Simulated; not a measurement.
# ClF3Cs, PBEsol: a self-consistent calculation at fixed positions

Program: an electronic-structure code (development build), plane waves with its own PAW datasets. The cell is a known structure type with other elements put in, then strained and with its atoms displaced. It was generated, and needn't be a real material.

## Input

Lengths are in Å, energies in eV and positions fractional. Keys for the starting density, mixing and convergence are left out.

```yaml
crystal:
  lattice:
    - [4.628905, 0.047627, 0.022869]
    - [0.047627, 4.926534, 0.099535]
    - [0.022869, 0.099535, 4.684801]
  atoms:
    - { symbol: Cl, position: [0.999863, 0.984406, 0.011934] }
    - { symbol: F, position: [0.492001, 0.002382, 0.000402] }
    - { symbol: F, position: [0.015439, 0.525211, 0.994688] }
    - { symbol: F, position: [0.00354, 0.974189, 0.512026] }
    - { symbol: Cs, position: [0.495225, 0.488749, 0.507705] }
kpoints:
  mp_grid: { grid: [4, 4, 4], shift: [0.5, 0.5, 0.5] }
magnetization:
  spin_polarized: false
scf:
  occupations: { method: gaussian, width: 0.1535 }
  lower_state_search: "off"
hamiltonian:
  pseudopotentials: { kind: paw }
  xc: pbesol
basis:
  ecutwfc: 420
```

## Result

- Free energy: -9045.5704 eV per cell, -1809.1141 eV per atom (its zero depends on the PAW datasets)
- Energy extrapolated to zero smearing: -9045.5704 eV per cell
- Valence electrons: 37
- k-points at the start of the run: 32
- Spin: not polarised

Electrons near each atom are the smooth valence density's integral over a sphere (radii in Å: Cl 1.28, F 0.96, Cs 1.40). The spheres may overlap, only waves up to 11 Å⁻¹ are summed, and the values aren't ionic charges.

| Atom | Electrons |
|---|---|
| Cl 1 | 5.71 |
| F 2 | 6.50 |
| F 3 | 6.49 |
| F 4 | 6.49 |
| Cs 5 | 6.67 |

Long-wave Fourier components of the smooth valence density, as its integral over the cell times exp(-iG·r), in electrons:

| h k l | d, Å | Re | Im |
|---|---|---|---|
| 0 1 0 | 4.923 | 5.84 | 2.05 |
| 0 0 1 | 4.682 | 5.88 | 0.57 |
| 1 0 0 | 4.628 | 5.86 | -1.23 |
| 0 1 1 | 3.465 | 1.97 | 0.28 |
| 1 1 0 | 3.405 | 1.88 | 2.81 |
| 1 -1 0 | 3.339 | 1.53 | -2.26 |
| 0 1 -1 | 3.325 | 1.77 | 0.72 |
| 1 0 1 | 3.307 | 1.58 | -0.41 |
| 1 0 -1 | 3.276 | 1.45 | -0.78 |
| 1 1 1 | 2.801 | -15.1 | 0.56 |
| 1 -1 -1 | 2.747 | -15.0 | 0.01 |
| 1 1 -1 | 2.709 | -14.6 | 0.29 |
| 1 -1 1 | 2.692 | -14.6 | 0.26 |
| 0 2 0 | 2.461 | 17.8 | 0.55 |

This state isn't known to be the ground state.
